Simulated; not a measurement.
# Ce2In10Co2, r2SCAN: a self-consistent calculation at fixed positions

Program: an electronic-structure code (development build), plane waves with its own PAW datasets. The cell is a crystal's, with a point defect. It was generated, and needn't be a real material.

## Input

Lengths are in Å, energies in eV and positions fractional. Keys for the starting density, mixing and convergence are left out.

```yaml
crystal:
  lattice:
    - [4.672318, -0.035132, -7.668662]
    - [-0.027231, 4.67964, 0.004822]
    - [4.589383, -0.019329, 7.618055]
  atoms:
    - { symbol: Ce, position: [0.000293, 0.003777, 0.00205] }
    - { symbol: Ce, position: [0.500482, 0.995763, 0.499971] }
    - { symbol: In, position: [0.349305, 0.504732, 0.660738] }
    - { symbol: In, position: [0.842148, 0.49909, 0.151008] }
    - { symbol: Co, position: [0.093195, 0.998841, 0.404919] }
    - { symbol: In, position: [0.592493, 0.995917, 0.90325] }
    - { symbol: In, position: [0.150985, 0.498161, 0.840922] }
    - { symbol: In, position: [0.656352, 0.501418, 0.341417] }
    - { symbol: In, position: [0.406103, 0.982331, 0.096187] }
    - { symbol: In, position: [0.912296, 0.985518, 0.591118] }
    - { symbol: In, position: [0.247468, 0.991894, 0.749965] }
    - { symbol: Co, position: [0.752166, 0.004143, 0.2538] }
    - { symbol: In, position: [0.250633, 0.511241, 0.246451] }
    - { symbol: In, position: [0.74657, 0.494854, 0.744648] }
kpoints:
  mp_grid: { grid: [3, 4, 3], shift: [0.0, 0.0, 0.5] }
magnetization:
  spin_polarized: false
scf:
  occupations: { method: fermi_dirac }
  lower_state_search: standard
hamiltonian:
  pseudopotentials: { kind: paw }
  xc: r2scan
basis:
  ecutwfc: 500
```

## Result

- Free energy: -79560.6550 eV per cell, -5682.9039 eV per atom (its zero depends on the PAW datasets)
- Energy extrapolated to zero smearing: -79560.3525 eV per cell
- Valence electrons: 188
- k-points at the start of the run: 19
- Spin: not polarised

Electrons near each atom are the smooth valence density's integral over a sphere (radii in Å: Ce 1.40, In 1.40, Co 1.39). The spheres may overlap, only waves up to 11 Å⁻¹ are summed, and the values aren't ionic charges.

| Atom | Electrons |
|---|---|
| Ce 1 | 9.31 |
| Ce 2 | 9.32 |
| In 3 | 11.56 |
| In 4 | 11.45 |
| Co 5 | 16.19 |
| In 6 | 11.55 |
| In 7 | 11.61 |
| In 8 | 11.50 |
| In 9 | 11.56 |
| In 10 | 11.55 |
| In 11 | 11.86 |
| Co 12 | 16.53 |
| In 13 | 11.44 |
| In 14 | 11.47 |

Long-wave Fourier components of the smooth valence density, as its integral over the cell times exp(-iG·r), in electrons:

| h k l | d, Å | Re | Im |
|---|---|---|---|
| 1 0 0 | 7.959 | 3.89 | 2.12 |
| 0 0 1 | 7.883 | -3.90 | -6.86 |
| 1 0 -1 | 7.643 | -21.7 | 3.78 |
| 0 1 0 | 4.679 | 25.1 | 3.14 |
| 1 0 1 | 4.630 | 15.4 | -0.90 |
| 2 0 -1 | 4.485 | -0.84 | -1.06 |
| 1 0 -2 | 4.444 | 0.77 | -8.86 |
| 1 -1 0 | 4.053 | 2.93 | 2.41 |
| 0 1 -1 | 4.040 | -5.01 | 7.94 |
| 1 1 0 | 4.014 | 6.91 | 0.62 |
| 0 1 1 | 4.008 | -4.93 | -8.64 |
| 1 -1 -1 | 3.994 | -32.3 | 5.49 |
| 1 1 -1 | 3.987 | -30.0 | 4.15 |
| 2 0 0 | 3.979 | -25.2 | -5.15 |

This state isn't known to be the ground state.
